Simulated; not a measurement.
# Si2S2Zr2, PBE: a self-consistent calculation at fixed positions

Program: an electronic-structure code (development build), plane waves with its own PAW datasets. The cell is a known structure type with other elements put in, then strained and with its atoms displaced. It was generated, and needn't be a real material.

## Input

Lengths are in Å, energies in eV and positions fractional. Keys for the starting density, mixing and convergence are left out.

```yaml
crystal:
  lattice:
    - [3.484871, 0.008252, -0.017194]
    - [0.008252, 3.48824, 0.012219]
    - [-0.039665, 0.028188, 8.067837]
  atoms:
    - { symbol: Si, position: [0.991589, 0.980741, 0.998589] }
    - { symbol: Si, position: [0.47599, 0.509339, 0.997225] }
    - { symbol: S, position: [0.523581, 0.990796, 0.64154] }
    - { symbol: S, position: [0.02272, 0.527407, 0.37798] }
    - { symbol: Zr, position: [0.479336, 0.02953, 0.255657] }
    - { symbol: Zr, position: [0.034313, 0.550774, 0.751294] }
kpoints:
  mp_grid: { grid: [5, 5, 3], shift: [0.0, 0.0, 0.0] }
magnetization:
  spin_polarized: false
scf:
  occupations: { method: fermi_dirac, width: 0.0181 }
  lower_state_search: "off"
hamiltonian:
  pseudopotentials: { kind: paw }
  xc: pbe
basis:
  ecutwfc: 420
```

## Result

- Free energy: -11449.7008 eV per cell, -1908.2835 eV per atom (its zero depends on the PAW datasets)
- Energy extrapolated to zero smearing: -11449.7007 eV per cell
- Valence electrons: 44
- k-points at the start of the run: 38
- Spin: not polarised

Electrons near each atom are the smooth valence density's integral over a sphere (radii in Å: Si 1.40, S 1.32, Zr 1.40). The spheres may overlap, only waves up to 11 Å⁻¹ are summed, and the values aren't ionic charges.

| Atom | Electrons |
|---|---|
| Si 1 | 3.88 |
| Si 2 | 3.90 |
| S 3 | 5.51 |
| S 4 | 5.46 |
| Zr 5 | 10.19 |
| Zr 6 | 10.37 |

Long-wave Fourier components of the smooth valence density, as its integral over the cell times exp(-iG·r), in electrons:

| h k l | d, Å | Re | Im |
|---|---|---|---|
| 0 0 1 | 8.067 | -0.73 | 0.55 |
| 0 0 2 | 4.034 | -12.3 | 0.88 |
| 0 1 0 | 3.488 | 0.24 | 2.01 |
| 1 0 0 | 3.485 | -0.05 | -2.59 |
| 1 0 -1 | 3.211 | 0.12 | -8.40 |
| 0 1 1 | 3.210 | -3.06 | -8.21 |
| 0 1 -1 | 3.193 | 2.95 | 7.86 |
| 1 0 1 | 3.188 | -0.06 | 8.11 |
| 0 0 3 | 2.689 | 5.01 | -0.57 |
| 1 0 -2 | 2.650 | -0.16 | -2.33 |
| 0 1 2 | 2.648 | -0.89 | -4.48 |
| 0 1 -2 | 2.629 | -0.42 | 3.34 |
| 1 0 2 | 2.624 | 1.24 | 5.39 |
| 1 1 0 | 2.471 | -10.8 | 3.44 |

This state isn't known to be the ground state.
